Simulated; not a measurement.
# Ti2O4, r2SCAN +U: a self-consistent calculation at fixed positions

Program: an electronic-structure code (development build), plane waves with its own PAW datasets. The cell matches entry 1530151 of the Crystallography Open Database, at 1.000 times its volume per atom.

## Input

Lengths are in Å, energies in eV and positions fractional. Keys for the starting density, mixing and convergence are left out.

```yaml
crystal:
  lattice:
    - [-1.89, 1.89, 4.755]
    - [1.89, -1.89, 4.755]
    - [1.89, 1.89, -4.755]
  atoms:
    - { symbol: Ti, position: [0.0, 0.0, 0.0], spin: 1.0 }
    - { symbol: Ti, position: [0.75, 0.25, 0.5], spin: 1.0 }
    - { symbol: O, position: [0.1775, 0.1775, 0.0] }
    - { symbol: O, position: [0.9275, 0.4275, 0.5] }
    - { symbol: O, position: [0.5725, 0.0725, 0.5] }
    - { symbol: O, position: [0.8225, 0.8225, 0.0] }
kpoints:
  mp_grid: { grid: [5, 5, 7], shift: [0.5, 0.5, 0.5] }
magnetization:
  spin_polarized: true
scf:
  occupations: { method: fermi_dirac }
hamiltonian:
  pseudopotentials: { kind: paw }
  xc: r2scan
  hubbard:
    projectors: all-electron-ortho-atomic
    sites: [{ species: Ti, l: d, u_eff: 1.05 }]
basis:
  ecutwfc: 500
```

## Result

- Free energy: -7286.2262 eV per cell, -1214.3710 eV per atom (its zero depends on the PAW datasets)
- Energy extrapolated to zero smearing: -7286.2262 eV per cell
- Valence electrons: 48
- k-points at the start of the run: 54
- Spin: collinear, with every site's spin moment under 0.01 μB

Electrons near each atom are the smooth valence density's integral over a sphere (radii in Å: Ti 1.40, O 0.95). The spheres may overlap, only waves up to 11 Å⁻¹ are summed, and the values aren't ionic charges.

| Atom | Electrons |
|---|---|
| Ti 1 | 12.98 |
| Ti 2 | 12.98 |
| O 3 | 5.95 |
| O 4 | 5.95 |
| O 5 | 5.95 |
| O 6 | 5.95 |

Long-wave Fourier components of the smooth valence density, as its integral over the cell times exp(-iG·r), in electrons:

| h k l | d, Å | Re | Im |
|---|---|---|---|
| 1 0 -1 | 3.513 | 12.3 | -12.3 |
| 0 1 0 | 3.513 | 12.3 | -12.3 |
| 0 1 -1 | 3.513 | 12.3 | 12.3 |
| 1 0 0 | 3.513 | 12.3 | 12.3 |
| 2 1 -2 | 2.429 | -1.69 | -1.69 |
| 1 2 -2 | 2.429 | -1.69 | 1.69 |
| 1 2 -1 | 2.429 | -1.69 | -1.69 |
| 2 1 -1 | 2.429 | -1.69 | 1.69 |
| 2 2 -2 | 2.377 | 7.72 | 0.00 |
| 2 0 -1 | 2.330 | 2.37 | 0.00 |
| 0 2 -1 | 2.330 | 2.37 | 0.00 |
| 1 1 0 | 2.330 | 2.37 | 0.00 |
| 1 1 -2 | 2.330 | 2.37 | 0.00 |
| 1 -1 1 | 1.890 | 20.6 | 0.00 |

This state isn't known to be the ground state.
